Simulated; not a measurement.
# Dy4InGe4Ni2, a composed functional: a self-consistent calculation at fixed positions

Program: an electronic-structure code (development build), plane waves with its own PAW datasets. The cell is strained, with displaced atoms. It was generated, and needn't be a real material.

## Input

Lengths are in Å, energies in eV and positions fractional. Keys for the starting density, mixing and convergence are left out.

```yaml
crystal:
  lattice:
    - [0.034983, 4.322323, 0.043879]
    - [7.805286, -2.097284, 0.10563]
    - [2.16018, -0.050599, -6.737622]
  atoms:
    - { symbol: Dy, position: [0.41587, 0.82167, 0.393731] }
    - { symbol: Dy, position: [0.592823, 0.183205, 0.613148] }
    - { symbol: Dy, position: [0.40603, 0.683773, 0.95588] }
    - { symbol: Dy, position: [0.632913, 0.305604, 0.083039] }
    - { symbol: In, position: [0.003282, 0.011199, 0.993483] }
    - { symbol: Ge, position: [0.178991, 0.390037, 0.73111] }
    - { symbol: Ge, position: [0.805064, 0.603914, 0.261563] }
    - { symbol: Ge, position: [0.044523, 0.147059, 0.337314] }
    - { symbol: Ge, position: [0.982563, 0.875032, 0.65384] }
    - { symbol: Ni, position: [0.257337, 0.449656, 0.376787] }
    - { symbol: Ni, position: [0.748497, 0.572228, 0.665227] }
kpoints:
  mp_grid: { grid: [4, 3, 3], shift: [0.0, 0.0, 0.0] }
magnetization:
  spin_polarized: false
scf:
  occupations: { method: fermi_dirac, width: 0.028 }
  lower_state_search: "off"
hamiltonian:
  pseudopotentials: { kind: paw }
  xc: { exchange: rpw86, correlation: pbe }
basis:
  ecutwfc: 420
```

## Result

- Free energy: -77360.0249 eV per cell, -7032.7295 eV per atom (its zero depends on the PAW datasets)
- Energy extrapolated to zero smearing: -77359.9049 eV per cell
- Valence electrons: 185
- k-points at the start of the run: 19
- Spin: not polarised

Electrons near each atom are the smooth valence density's integral over a sphere (radii in Å: Dy 1.40, In 1.40, Ge 1.40, Ni 1.38). The spheres may overlap, only waves up to 11 Å⁻¹ are summed, and the values aren't ionic charges.

| Atom | Electrons |
|---|---|
| Dy 1 | 17.93 |
| Dy 2 | 17.94 |
| Dy 3 | 17.94 |
| Dy 4 | 17.93 |
| In 5 | 11.49 |
| Ge 6 | 13.07 |
| Ge 7 | 13.07 |
| Ge 8 | 13.14 |
| Ge 9 | 13.14 |
| Ni 10 | 17.74 |
| Ni 11 | 17.60 |

Long-wave Fourier components of the smooth valence density, as its integral over the cell times exp(-iG·r), in electrons:

| h k l | d, Å | Re | Im |
|---|---|---|---|
| 0 1 0 | 7.487 | -21.6 | -0.91 |
| 0 0 1 | 6.771 | -20.6 | -0.65 |
| 0 1 1 | 5.954 | -3.03 | 1.47 |
| 0 1 -1 | 4.424 | 2.91 | -0.04 |
| 1 0 0 | 4.176 | -9.44 | 1.95 |
| 1 -1 0 | 4.128 | 10.6 | 2.83 |
| 0 2 1 | 3.772 | -8.85 | -2.10 |
| 0 2 0 | 3.744 | -7.55 | -4.48 |
| 1 -1 -1 | 3.691 | -9.13 | -4.10 |
| 1 0 1 | 3.656 | -13.0 | 8.53 |
| 0 1 2 | 3.488 | -0.43 | 2.01 |
| 1 0 -1 | 3.460 | 5.02 | 2.35 |
| 0 0 2 | 3.385 | -3.39 | -3.80 |
| 1 -1 1 | 3.379 | 13.0 | 2.61 |

This state isn't known to be the ground state.
